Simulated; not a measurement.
# Nd2Co2SiC, r2SCAN: a self-consistent calculation at fixed positions

Program: an electronic-structure code (development build), plane waves with its own PAW datasets. The cell is a slab in vacuum. It was generated, and needn't be a real material.

## Input

Lengths are in Å, energies in eV and positions fractional. Keys for the starting density, mixing and convergence are left out.

```yaml
crystal:
  lattice:
    - [4.196942, 0.0, 0.0]
    - [1.884997, 5.208953, 0.0]
    - [0.0, 0.0, 21.17236096]
  atoms:
    - { symbol: Nd, position: [0.65357, 0.52615, 0.4759964], spin: 3.0 }
    - { symbol: Nd, position: [0.941459, 0.982316, 0.56438687], spin: -3.0 }
    - { symbol: Co, position: [0.232347, 0.40241, 0.5985332], spin: 3.0 }
    - { symbol: Co, position: [0.409411, 0.074183, 0.45315162], spin: -3.0 }
    - { symbol: Si, position: [0.947612, 0.951871, 0.4014668] }
    - { symbol: C, position: [0.314629, 0.277242, 0.51886919] }
kpoints:
  mp_grid: { grid: [5, 4, 1], shift: [0.0, 0.0, 0.0] }
magnetization:
  spin_polarized: true
scf:
  occupations: { method: fermi_dirac, width: 0.0222 }
hamiltonian:
  pseudopotentials: { kind: paw }
  xc: r2scan
efield:
  axis: 3
  dipole_correction: true
basis:
  ecutwfc: 500
```

## Result

- Free energy: -25841.3967 eV per cell, -4306.8995 eV per atom (its zero depends on the PAW datasets)
- Energy extrapolated to zero smearing: -25841.3916 eV per cell
- Valence electrons: 70
- k-points at the start of the run: 11
- Spin: collinear
- Total spin moment of the cell: about 0.1 μB

Electrons near each atom are the smooth valence density's integral over a sphere (radii in Å: Nd 1.40, Co 1.39, Si 1.40, C 1.06). The spheres may overlap, only waves up to 11 Å⁻¹ are summed, and the values aren't ionic charges. The spin moments are the program's own, from other spheres that don't overlap.

| Atom | Electrons | Spin moment, μB |
|---|---|---|
| Nd 1 | 11.51 | 3.12 |
| Nd 2 | 11.56 | -3.42 |
| Co 3 | 16.55 | 1.54 |
| Co 4 | 17.06 | -1.04 |
| Si 5 | 3.02 | -0.02 |
| C 6 | 4.00 | 0.01 |

Long-wave Fourier components of the smooth valence density, as its integral over the cell times exp(-iG·r), in electrons:

| h k l | d, Å | Re | Im |
|---|---|---|---|
| 0 0 1 | 21.172 | -63.2 | 6.41 |
| 0 0 2 | 10.586 | 45.4 | -9.41 |
| 0 0 3 | 7.058 | -23.1 | 7.11 |
| 0 0 4 | 5.293 | 3.20 | 0.12 |
| 0 1 0 | 5.209 | 3.16 | -15.4 |
| 0 1 1 | 5.058 | 0.04 | 6.44 |
| 0 1 -1 | 5.058 | -7.44 | 20.8 |
| 0 1 2 | 4.674 | -0.64 | 2.36 |
| 0 1 -2 | 4.674 | 10.4 | -20.4 |
| 0 0 5 | 4.234 | 9.66 | -9.96 |
| 0 1 3 | 4.191 | -1.30 | -7.93 |
| 0 1 -3 | 4.191 | -10.1 | 14.3 |
| 1 0 0 | 3.946 | -6.63 | -13.5 |
| 1 0 1 | 3.880 | 13.6 | 18.0 |

This state isn't known to be the ground state. An open f shell has many self-consistent states, and a run often ends in a higher one.
